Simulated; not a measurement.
# KNbAs3, PBE +U with spin-orbit coupling: a self-consistent calculation at fixed positions

Program: an electronic-structure code (development build), plane waves with its own PAW datasets. The cell is a known structure type with other elements put in, at an estimated volume. It was generated, and needn't be a real material.

## Input

Lengths are in Å, energies in eV and positions fractional. Keys for the starting density, mixing and convergence are left out.

```yaml
crystal:
  lattice:
    - [4.751594, 0.0, 0.0]
    - [0.0, 4.684035, 0.0]
    - [-0.00833, 0.0, 4.717556]
  atoms:
    - { symbol: K, position: [0.9, 0.0, 0.8983] }
    - { symbol: Nb, position: [0.416, 0.5, 0.3803], spin: 1, spin_axis: [-0.00177, 0.0, 1.0] }
    - { symbol: As, position: [0.3733, 0.0, 0.393] }
    - { symbol: As, position: [0.3821, 0.5, 0.896] }
    - { symbol: As, position: [0.8769, 0.5, 0.397] }
kpoints:
  mp_grid: { grid: [4, 4, 4], shift: [0.0, 0.0, 0.5] }
magnetization:
  noncollinear: true
  spin_orbit: true
scf:
  occupations: { method: cold, width: 0.0269 }
hamiltonian:
  pseudopotentials: { kind: paw_fr }
  xc: pbe
  hubbard:
    projectors: all-electron-ortho-atomic
    sites: [{ species: Nb, l: d, u_eff: 3.77 }]
basis:
  ecutwfc: 420
```

## Result

- Free energy: -20654.0494 eV per cell, -4130.8099 eV per atom (its zero depends on the PAW datasets)
- Energy extrapolated to zero smearing: -20654.0495 eV per cell
- Valence electrons: 67
- k-points at the start of the run: 32
- Spin: spinor wavefunctions
- Total spin moment of the cell: about (0.1, 0.0, 0.0) μB

Electrons near each atom are the smooth valence density's integral over a sphere (radii in Å: K 1.40, Nb 1.40, As 1.40). The spheres may overlap, only waves up to 11 Å⁻¹ are summed, and the values aren't ionic charges. The spin moments are the program's own, under a smooth weight round each atom that overlaps its neighbours', so an atom can show some of a neighbour's spin and they needn't add up to the total.

| Atom | Electrons | Spin moment (x, y, z), μB |
|---|---|---|
| K 1 | 7.91 | 0.00, 0.00, 0.00 |
| Nb 2 | 12.25 | 0.01, 0.00, 0.00 |
| As 3 | 14.30 | 0.03, 0.00, 0.00 |
| As 4 | 14.33 | 0.00, 0.00, 0.00 |
| As 5 | 14.36 | 0.04, 0.00, 0.00 |

Eigenvalues of the Hubbard occupation matrices (spin and orbital together):

- Nb 2 4d: 0.44 0.44 0.45 0.45 0.46 0.46 0.54 0.54 0.54 0.55

Long-wave Fourier components of the smooth valence density, as its integral over the cell times exp(-iG·r), in electrons:

| h k l | d, Å | Re | Im |
|---|---|---|---|
| 1 0 0 | 4.752 | -12.1 | -9.60 |
| 0 0 1 | 4.718 | -11.5 | -10.4 |
| 0 1 0 | 4.684 | -15.5 | 0.00 |
| 1 0 -1 | 3.351 | 2.28 | -2.78 |
| 1 0 1 | 3.345 | 1.48 | 2.07 |
| 1 1 0 | 3.336 | 3.82 | -0.85 |
| 1 -1 0 | 3.336 | 3.82 | -0.85 |
| 0 1 1 | 3.324 | 1.62 | 1.76 |
| 0 1 -1 | 3.324 | 1.62 | -1.76 |
| 1 1 -1 | 2.725 | 26.6 | 4.52 |
| 1 -1 -1 | 2.725 | 26.6 | 4.52 |
| 1 1 1 | 2.722 | 3.61 | 26.4 |
| 1 -1 1 | 2.722 | 3.61 | 26.4 |
| 2 0 0 | 2.376 | 4.35 | 33.2 |

This state isn't known to be the ground state.
